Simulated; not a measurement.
# Yb4Ge4Ir4, r2SCAN: a self-consistent calculation at fixed positions

Program: an electronic-structure code (development build), plane waves with its own PAW datasets. The cell matches entry 1535250 of the Crystallography Open Database, at 1.025 times its volume per atom.

## Input

Lengths are in Å, energies in eV and positions fractional. Keys for the starting density, mixing and convergence are left out.

```yaml
crystal:
  lattice:
    - [6.766796, 0.0, 0.0]
    - [0.0, 4.250612, 0.0]
    - [0.0, 0.0, 7.634665]
  atoms:
    - { symbol: Yb, position: [0.99007, 0.25, 0.68997] }
    - { symbol: Yb, position: [0.50993, 0.75, 0.18997] }
    - { symbol: Yb, position: [0.49007, 0.25, 0.81003] }
    - { symbol: Yb, position: [0.00993, 0.75, 0.31003] }
    - { symbol: Ge, position: [0.2106, 0.25, 0.1148] }
    - { symbol: Ge, position: [0.2894, 0.75, 0.6148] }
    - { symbol: Ge, position: [0.7106, 0.25, 0.3852] }
    - { symbol: Ge, position: [0.7894, 0.75, 0.8852] }
    - { symbol: Ir, position: [0.33885, 0.25, 0.43805] }
    - { symbol: Ir, position: [0.16115, 0.75, 0.93805] }
    - { symbol: Ir, position: [0.83885, 0.25, 0.06195] }
    - { symbol: Ir, position: [0.66115, 0.75, 0.56195] }
kpoints:
  mp_grid: { grid: [3, 4, 3], shift: [0.0, 0.5, 0.0] }
magnetization:
  spin_polarized: false
scf:
  occupations: { method: methfessel_paxton, width: 0.2779 }
  lower_state_search: standard
hamiltonian:
  pseudopotentials: { kind: paw }
  xc: r2scan
basis:
  ecutwfc: 500
```

## Result

- Free energy: -120239.8314 eV per cell, -10019.9860 eV per atom (its zero depends on the PAW datasets)
- Energy extrapolated to zero smearing: -120239.9359 eV per cell
- Valence electrons: 220
- k-points at the start of the run: 8
- Spin: not polarised

Electrons near each atom are the smooth valence density's integral over a sphere (radii in Å: Yb 1.40, Ge 1.40, Ir 1.40). The spheres may overlap, only waves up to 11 Å⁻¹ are summed, and the values aren't ionic charges.

| Atom | Electrons |
|---|---|
| Yb 1 | 22.10 |
| Yb 2 | 22.10 |
| Yb 3 | 22.10 |
| Yb 4 | 22.10 |
| Ge 5 | 13.29 |
| Ge 6 | 13.29 |
| Ge 7 | 13.29 |
| Ge 8 | 13.29 |
| Ir 9 | 16.14 |
| Ir 10 | 16.14 |
| Ir 11 | 16.14 |
| Ir 12 | 16.14 |

Long-wave Fourier components of the smooth valence density, as its integral over the cell times exp(-iG·r), in electrons:

| h k l | d, Å | Re | Im |
|---|---|---|---|
| 1 0 1 | 5.064 | 6.11 | 0.00 |
| 1 0 -1 | 5.064 | 6.11 | 0.00 |
| 0 0 2 | 3.817 | -14.0 | 0.00 |
| 0 1 1 | 3.714 | 21.6 | 0.00 |
| 0 1 -1 | 3.714 | -21.6 | 0.00 |
| 2 0 0 | 3.383 | 13.6 | 0.00 |
| 1 0 2 | 3.325 | -10.2 | 0.00 |
| 1 0 -2 | 3.325 | 10.2 | 0.00 |
| 1 1 1 | 3.256 | 2.89 | 0.00 |
| 1 1 -1 | 3.256 | 2.89 | 0.00 |
| 1 -1 1 | 3.256 | -2.89 | 0.00 |
| 1 -1 -1 | 3.256 | -2.89 | 0.00 |
| 2 0 1 | 3.093 | -6.12 | 0.00 |
| 2 0 -1 | 3.093 | 6.12 | 0.00 |

This state isn't known to be the ground state.
